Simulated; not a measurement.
# Cd5F10, PBE: a self-consistent calculation at fixed positions

Program: an electronic-structure code (development build), plane waves with its own PAW datasets. The cell is a slab in vacuum. It was generated, and needn't be a real material.

## Input

Lengths are in Å, energies in eV and positions fractional. Keys for the starting density, mixing and convergence are left out.

```yaml
crystal:
  lattice:
    - [3.812785, 0.0, 0.0]
    - [1.930904, 3.363308, 0.0]
    - [0.0, 0.0, 25.329299]
  atoms:
    - { symbol: Cd, position: [0.036183, 0.037095, 0.013983] }
    - { symbol: Cd, position: [0.43164, 0.36542, 0.136541] }
    - { symbol: Cd, position: [0.822577, 0.710968, 0.261217] }
    - { symbol: Cd, position: [0.188823, 0.049352, 0.385159] }
    - { symbol: Cd, position: [0.583204, 0.401832, 0.509212] }
    - { symbol: F, position: [0.379773, 0.377511, 0.046211] }
    - { symbol: F, position: [0.785281, 0.706996, 0.169684] }
    - { symbol: F, position: [0.155612, 0.068228, 0.289731] }
    - { symbol: F, position: [0.541459, 0.393681, 0.416832] }
    - { symbol: F, position: [0.939498, 0.728094, 0.538118] }
    - { symbol: F, position: [0.087903, 0.046555, 0.108739] }
    - { symbol: F, position: [0.468792, 0.393855, 0.230261] }
    - { symbol: F, position: [0.842974, 0.746218, 0.355141] }
    - { symbol: F, position: [0.24839, 0.052316, 0.476366] }
    - { symbol: F, position: [0.6126, 0.415857, 0.601266] }
kpoints:
  mp_grid: { grid: [5, 5, 1], shift: [0.5, 0.5, 0.0] }
magnetization:
  spin_polarized: false
scf:
  occupations: { method: fermi_dirac }
  lower_state_search: "off"
hamiltonian:
  pseudopotentials: { kind: paw }
  xc: pbe
basis:
  ecutwfc: 420
```

## Result

- Free energy: -49355.6497 eV per cell, -3290.3766 eV per atom (its zero depends on the PAW datasets)
- Energy extrapolated to zero smearing: -49355.5172 eV per cell
- Valence electrons: 170
- k-points at the start of the run: 13
- Spin: not polarised

Electrons near each atom are the smooth valence density's integral over a sphere (radii in Å: Cd 1.40, F 0.96). The spheres may overlap, only waves up to 11 Å⁻¹ are summed, and the values aren't ionic charges.

| Atom | Electrons |
|---|---|
| Cd 1 | 18.48 |
| Cd 2 | 18.53 |
| Cd 3 | 18.53 |
| Cd 4 | 18.51 |
| Cd 5 | 18.49 |
| F 6 | 6.67 |
| F 7 | 6.69 |
| F 8 | 6.69 |
| F 9 | 6.69 |
| F 10 | 6.60 |
| F 11 | 6.69 |
| F 12 | 6.69 |
| F 13 | 6.69 |
| F 14 | 6.68 |
| F 15 | 6.40 |

Long-wave Fourier components of the smooth valence density, as its integral over the cell times exp(-iG·r), in electrons:

| h k l | d, Å | Re | Im |
|---|---|---|---|
| 0 0 1 | 25.329 | -18.5 | -78.9 |
| 0 0 2 | 12.665 | 26.0 | -12.9 |
| 0 0 3 | 8.443 | -7.87 | -10.0 |
| 0 0 4 | 6.332 | 14.7 | -13.6 |
| 0 0 5 | 5.066 | 3.36 | 2.48 |
| 0 0 6 | 4.221 | 9.49 | -8.86 |
| 0 0 7 | 3.619 | 14.7 | 24.0 |
| 0 1 0 | 3.363 | -1.38 | -15.7 |
| 0 1 1 | 3.334 | 13.0 | -7.19 |
| 0 1 -1 | 3.334 | 7.64 | -0.56 |
| 1 1 0 | 3.327 | 22.6 | 1.11 |
| 1 0 0 | 3.307 | -1.51 | -3.38 |
| 1 1 1 | 3.299 | 3.57 | 25.0 |
| 1 1 -1 | 3.299 | -2.30 | 1.44 |

This state isn't known to be the ground state.
